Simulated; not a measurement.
# K2Sn2As2W2Se4, a composed functional: a self-consistent calculation at fixed positions

Program: an electronic-structure code (development build), plane waves with its own PAW datasets. The cell is a stack of two films. It was generated, and needn't be a real material.

## Input

Lengths are in Å, energies in eV and positions fractional. Keys for the starting density, mixing and convergence are left out.

```yaml
crystal:
  lattice:
    - [3.83385, 0.013203, 0.042307]
    - [-1.905491, 3.276832, -0.057774]
    - [0.30478, -0.30462, 27.80542]
  atoms:
    - { symbol: K, position: [0.756132, 0.721289, 0.242124] }
    - { symbol: K, position: [0.072555, 0.379391, 0.543155] }
    - { symbol: Sn, position: [0.358355, 0.997262, 0.409872] }
    - { symbol: Sn, position: [0.412345, 0.049182, 0.112729] }
    - { symbol: As, position: [0.728587, 0.68281, 0.058249] }
    - { symbol: As, position: [0.078164, 0.369579, 0.350408] }
    - { symbol: W, position: [0.166836, 0.798046, 0.900922] }
    - { symbol: W, position: [0.515558, 0.434596, 0.706685] }
    - { symbol: Se, position: [0.184346, 0.790062, 0.656409] }
    - { symbol: Se, position: [0.48673, 0.449221, 0.852578] }
    - { symbol: Se, position: [0.164141, 0.78911, 0.756244] }
    - { symbol: Se, position: [0.490979, 0.456828, 0.950048] }
kpoints:
  mp_grid: { grid: [5, 6, 1], shift: [0.0, 0.0, 0.5] }
magnetization:
  spin_polarized: false
scf:
  occupations: { method: fermi_dirac }
  lower_state_search: "off"
hamiltonian:
  pseudopotentials: { kind: paw }
  xc: { exchange: r2scan, correlation: pbe }
basis:
  ecutwfc: 500
```

## Result

- Free energy: -67590.8116 eV per cell, -5632.5676 eV per atom (its zero depends on the PAW datasets)
- Energy extrapolated to zero smearing: -67590.7186 eV per cell
- Valence electrons: 168
- k-points at the start of the run: 16
- Spin: not polarised

Electrons near each atom are the smooth valence density's integral over a sphere (radii in Å: K 1.40, Sn 1.40, As 1.40, W 1.40, Se 1.40). The spheres may overlap, only waves up to 11 Å⁻¹ are summed, and the values aren't ionic charges.

| Atom | Electrons |
|---|---|
| K 1 | 7.81 |
| K 2 | 7.82 |
| Sn 3 | 12.13 |
| Sn 4 | 12.20 |
| As 5 | 14.01 |
| As 6 | 14.02 |
| W 7 | 12.35 |
| W 8 | 12.32 |
| Se 9 | 15.24 |
| Se 10 | 15.23 |
| Se 11 | 15.19 |
| Se 12 | 15.19 |

Long-wave Fourier components of the smooth valence density, as its integral over the cell times exp(-iG·r), in electrons:

| h k l | d, Å | Re | Im |
|---|---|---|---|
| 0 0 1 | 27.795 | 19.9 | 27.9 |
| 0 0 2 | 13.898 | -7.46 | 14.6 |
| 0 0 3 | 9.265 | 21.7 | -18.4 |
| 0 0 4 | 6.949 | -26.3 | 11.2 |
| 0 0 5 | 5.559 | -26.0 | 4.23 |
| 0 0 6 | 4.633 | -21.5 | -23.0 |
| 0 0 7 | 3.971 | -15.3 | 20.1 |
| 0 0 8 | 3.474 | 4.74 | 2.95 |
| 1 0 0 | 3.321 | -16.5 | -31.5 |
| 1 0 1 | 3.300 | -5.19 | 9.63 |
| 1 -1 0 | 3.300 | 6.22 | -32.6 |
| 1 0 -1 | 3.294 | -49.5 | 22.6 |
| 1 -1 1 | 3.288 | 50.5 | -17.5 |
| 0 1 0 | 3.283 | -20.7 | 21.1 |

This state isn't known to be the ground state.
